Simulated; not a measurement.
# P6Se2Pt, a composed functional: a self-consistent calculation at fixed positions

Program: an electronic-structure code (development build), plane waves with its own PAW datasets. The cell is disordered. It was generated, and needn't be a real material.

## Input

Lengths are in Å, energies in eV and positions fractional. Keys for the starting density, mixing and convergence are left out.

```yaml
crystal:
  lattice:
    - [5.59192, -0.273127, 0.341277]
    - [-0.530366, 5.457526, 0.75625]
    - [0.768879, -0.857526, 6.43589]
  atoms:
    - { symbol: P, position: [0.182913, 0.550574, 0.121588] }
    - { symbol: P, position: [0.768447, 0.467555, 0.855496] }
    - { symbol: P, position: [0.035636, 0.930383, 0.93426] }
    - { symbol: P, position: [0.409275, 0.198875, 0.667735] }
    - { symbol: Se, position: [0.709499, 0.291358, 0.270618] }
    - { symbol: Se, position: [0.176948, 0.093321, 0.313361] }
    - { symbol: Pt, position: [0.223378, 0.645811, 0.561443] }
    - { symbol: P, position: [0.543816, 0.952636, 0.981149] }
    - { symbol: P, position: [0.741783, 0.843376, 0.556334] }
kpoints:
  mp_grid: { grid: [4, 4, 3], shift: [0.5, 0.0, 0.5] }
magnetization:
  spin_polarized: false
scf:
  occupations: { method: fermi_dirac }
  lower_state_search: "off"
hamiltonian:
  pseudopotentials: { kind: paw }
  xc: { exchange: r2scan, correlation: pbe }
basis:
  ecutwfc: 500
```

## Result

- Free energy: -28034.3566 eV per cell, -3114.9285 eV per atom (its zero depends on the PAW datasets)
- Energy extrapolated to zero smearing: -28034.2558 eV per cell
- Valence electrons: 80
- k-points at the start of the run: 24
- Spin: not polarised

Electrons near each atom are the smooth valence density's integral over a sphere (radii in Å: P 1.39, Se 1.40, Pt 1.40). The spheres may overlap, only waves up to 11 Å⁻¹ are summed, and the values aren't ionic charges.

| Atom | Electrons |
|---|---|
| P 1 | 3.92 |
| P 2 | 3.93 |
| P 3 | 4.01 |
| P 4 | 3.97 |
| Se 5 | 14.74 |
| Se 6 | 14.75 |
| Pt 7 | 16.57 |
| P 8 | 3.98 |
| P 9 | 3.92 |

Long-wave Fourier components of the smooth valence density, as its integral over the cell times exp(-iG·r), in electrons:

| h k l | d, Å | Re | Im |
|---|---|---|---|
| 0 0 1 | 6.426 | -15.2 | -14.5 |
| 0 1 0 | 5.483 | 1.52 | -6.52 |
| 1 0 0 | 5.462 | 3.93 | -11.9 |
| 1 0 1 | 4.601 | 1.61 | 10.8 |
| 0 1 1 | 4.211 | -17.4 | -11.8 |
| 1 -1 0 | 4.164 | -12.1 | -8.08 |
| 0 1 -1 | 4.132 | 24.2 | 2.96 |
| 1 0 -1 | 3.828 | -5.15 | 15.8 |
| 1 -1 1 | 3.715 | -5.04 | -4.02 |
| 1 1 0 | 3.630 | 15.2 | 0.31 |
| 1 1 1 | 3.361 | -18.8 | -12.9 |
| 1 -1 -1 | 3.309 | 12.6 | -1.19 |
| 0 0 2 | 3.213 | -7.36 | 1.82 |
| 1 0 2 | 3.024 | -5.13 | -6.61 |

This state isn't known to be the ground state.
